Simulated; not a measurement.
# Ni2O6La2, r2SCAN: a self-consistent calculation at fixed positions

Program: an electronic-structure code (development build), plane waves with its own PAW datasets. The cell is a known structure type with other elements put in, at an estimated volume. It was generated, and needn't be a real material.

## Input

Lengths are in Å, energies in eV and positions fractional. Keys for the starting density, mixing and convergence are left out.

```yaml
crystal:
  lattice:
    - [0.0, 3.87074846, 3.87074846]
    - [3.87074846, 0.0, 3.87074846]
    - [3.87074846, 3.87074846, 0.0]
  atoms:
    - { symbol: Ni, position: [0.0, 0.0, 0.0], spin: 3.0 }
    - { symbol: Ni, position: [0.5, 0.5, 0.5], spin: 3.0 }
    - { symbol: O, position: [0.75, 0.25, 0.25] }
    - { symbol: O, position: [0.25, 0.75, 0.75] }
    - { symbol: O, position: [0.25, 0.75, 0.25] }
    - { symbol: O, position: [0.75, 0.25, 0.75] }
    - { symbol: O, position: [0.25, 0.25, 0.75] }
    - { symbol: O, position: [0.75, 0.75, 0.25] }
    - { symbol: La, position: [0.25, 0.25, 0.25] }
    - { symbol: La, position: [0.75, 0.75, 0.75] }
kpoints:
  mp_grid: { grid: [4, 4, 4], shift: [0.0, 0.0, 0.0] }
magnetization:
  spin_polarized: true
scf:
  occupations: { method: fermi_dirac, width: 0.0631 }
hamiltonian:
  pseudopotentials: { kind: paw }
  xc: r2scan
basis:
  ecutwfc: 500
```

## Result

- Free energy: -27640.3665 eV per cell, -2764.0366 eV per atom (its zero depends on the PAW datasets)
- Energy extrapolated to zero smearing: -27640.3500 eV per cell
- Valence electrons: 94
- k-points at the start of the run: 8
- Spin: collinear
- Total spin moment of the cell: about 2.0 μB

Electrons near each atom are the smooth valence density's integral over a sphere (radii in Å: Ni 1.38, O 0.95, La 1.40). The spheres may overlap, only waves up to 11 Å⁻¹ are summed, and the values aren't ionic charges. The spin moments are the program's own, from other spheres that don't overlap.

| Atom | Electrons | Spin moment, μB |
|---|---|---|
| Ni 1 | 18.49 | 1.03 |
| Ni 2 | 18.49 | 1.03 |
| O 3 | 5.72 | -0.03 |
| O 4 | 5.72 | -0.03 |
| O 5 | 5.72 | -0.03 |
| O 6 | 5.72 | -0.03 |
| O 7 | 5.72 | -0.03 |
| O 8 | 5.72 | -0.03 |
| La 9 | 7.99 | 0.00 |
| La 10 | 7.99 | 0.00 |

Long-wave Fourier components of the smooth valence density, as its integral over the cell times exp(-iG·r), in electrons:

| h k l | d, Å | Re | Im |
|---|---|---|---|
| 1 1 0 | 3.871 | 28.5 | 0.00 |
| 0 1 1 | 3.871 | 28.5 | 0.00 |
| 1 0 1 | 3.871 | 28.5 | 0.00 |
| 0 1 -1 | 2.737 | 23.8 | 0.00 |
| 1 0 -1 | 2.737 | 23.8 | 0.00 |
| 1 2 1 | 2.737 | 23.8 | 0.00 |
| 1 -1 0 | 2.737 | 23.8 | 0.00 |
| 2 1 1 | 2.737 | 23.8 | 0.00 |
| 1 1 2 | 2.737 | 23.8 | 0.00 |
| 0 2 0 | 2.235 | -2.43 | 0.00 |
| 2 0 0 | 2.235 | -2.43 | 0.00 |
| 0 0 2 | 2.235 | -2.43 | 0.00 |
| 2 2 2 | 2.235 | -2.43 | 0.00 |
| 2 2 0 | 1.935 | 40.0 | 0.00 |

This state isn't known to be the ground state.
